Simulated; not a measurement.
# C8Ca4, PBE: a self-consistent calculation at fixed positions

Program: an electronic-structure code (development build), plane waves with its own PAW datasets. The cell is strained, with displaced atoms. It was generated, and needn't be a real material.

## Input

Lengths are in Å, energies in eV and positions fractional. Keys for the starting density, mixing and convergence are left out.

```yaml
crystal:
  lattice:
    - [4.34393372, 6.0832537, 0.00519503]
    - [4.32453175, -6.0845819, 0.0200396]
    - [0.16511845, 0.24475211, -4.04731335]
  atoms:
    - { symbol: C, position: [0.31509538, 0.05358872, 0.7891925] }
    - { symbol: C, position: [0.69307931, 0.92869955, 0.18814387] }
    - { symbol: Ca, position: [0.51333717, 0.22054329, 0.2634339] }
    - { symbol: Ca, position: [0.48246189, 0.774922, 0.73089706] }
    - { symbol: Ca, position: [0.97415899, 0.76492046, 0.19893723] }
    - { symbol: Ca, position: [0.03744662, 0.26157018, 0.75819362] }
    - { symbol: C, position: [0.1975791, 0.94195706, 0.69176862] }
    - { symbol: C, position: [0.81910606, 0.04801516, 0.30080824] }
    - { symbol: C, position: [0.75668437, 0.43843702, 0.66321865] }
    - { symbol: C, position: [0.24424776, 0.57701753, 0.33130642] }
    - { symbol: C, position: [0.75273706, 0.55695427, 0.80759812] }
    - { symbol: C, position: [0.24246617, 0.41333961, 0.20506981] }
kpoints:
  mp_grid: { grid: [3, 3, 5], shift: [0.5, 0.5, 0.5] }
magnetization:
  spin_polarized: false
scf:
  occupations: { method: fermi_dirac, width: 0.0121 }
  lower_state_search: "off"
hamiltonian:
  pseudopotentials: { kind: paw }
  xc: pbe
basis:
  ecutwfc: 420
```

## Result

- Free energy: -9268.9231 eV per cell, -772.4103 eV per atom (its zero depends on the PAW datasets)
- Energy extrapolated to zero smearing: -9268.9231 eV per cell
- Valence electrons: 72
- k-points at the start of the run: 23
- Spin: not polarised

Electrons near each atom are the smooth valence density's integral over a sphere (radii in Å: C 1.06, Ca 1.40). The spheres may overlap, only waves up to 11 Å⁻¹ are summed, and the values aren't ionic charges.

| Atom | Electrons |
|---|---|
| C 1 | 4.73 |
| C 2 | 4.45 |
| Ca 3 | 8.34 |
| Ca 4 | 8.37 |
| Ca 5 | 8.36 |
| Ca 6 | 8.36 |
| C 7 | 4.69 |
| C 8 | 4.41 |
| C 9 | 4.76 |
| C 10 | 4.06 |
| C 11 | 4.77 |
| C 12 | 4.09 |

Long-wave Fourier components of the smooth valence density, as its integral over the cell times exp(-iG·r), in electrons:

| h k l | d, Å | Re | Im |
|---|---|---|---|
| 0 1 0 | 7.055 | 3.58 | 0.34 |
| 1 0 0 | 7.049 | 0.27 | -0.82 |
| 1 -1 0 | 6.072 | -0.87 | -0.37 |
| 1 1 0 | 4.331 | -4.49 | -0.56 |
| 0 0 1 | 4.048 | -0.22 | 0.39 |
| 1 -2 0 | 3.669 | -0.02 | -0.71 |
| 2 -1 0 | 3.666 | 9.61 | 1.26 |
| 1 0 1 | 3.615 | 5.32 | 0.67 |
| 0 2 0 | 3.528 | -9.41 | 2.77 |
| 2 0 0 | 3.525 | 4.73 | -0.03 |
| 0 1 -1 | 3.518 | 0.84 | 2.79 |
| 0 1 1 | 3.503 | 0.62 | 0.18 |
| 1 -1 1 | 3.468 | -1.14 | -2.97 |
| 1 0 -1 | 3.413 | -1.36 | 1.19 |

This state isn't known to be the ground state.
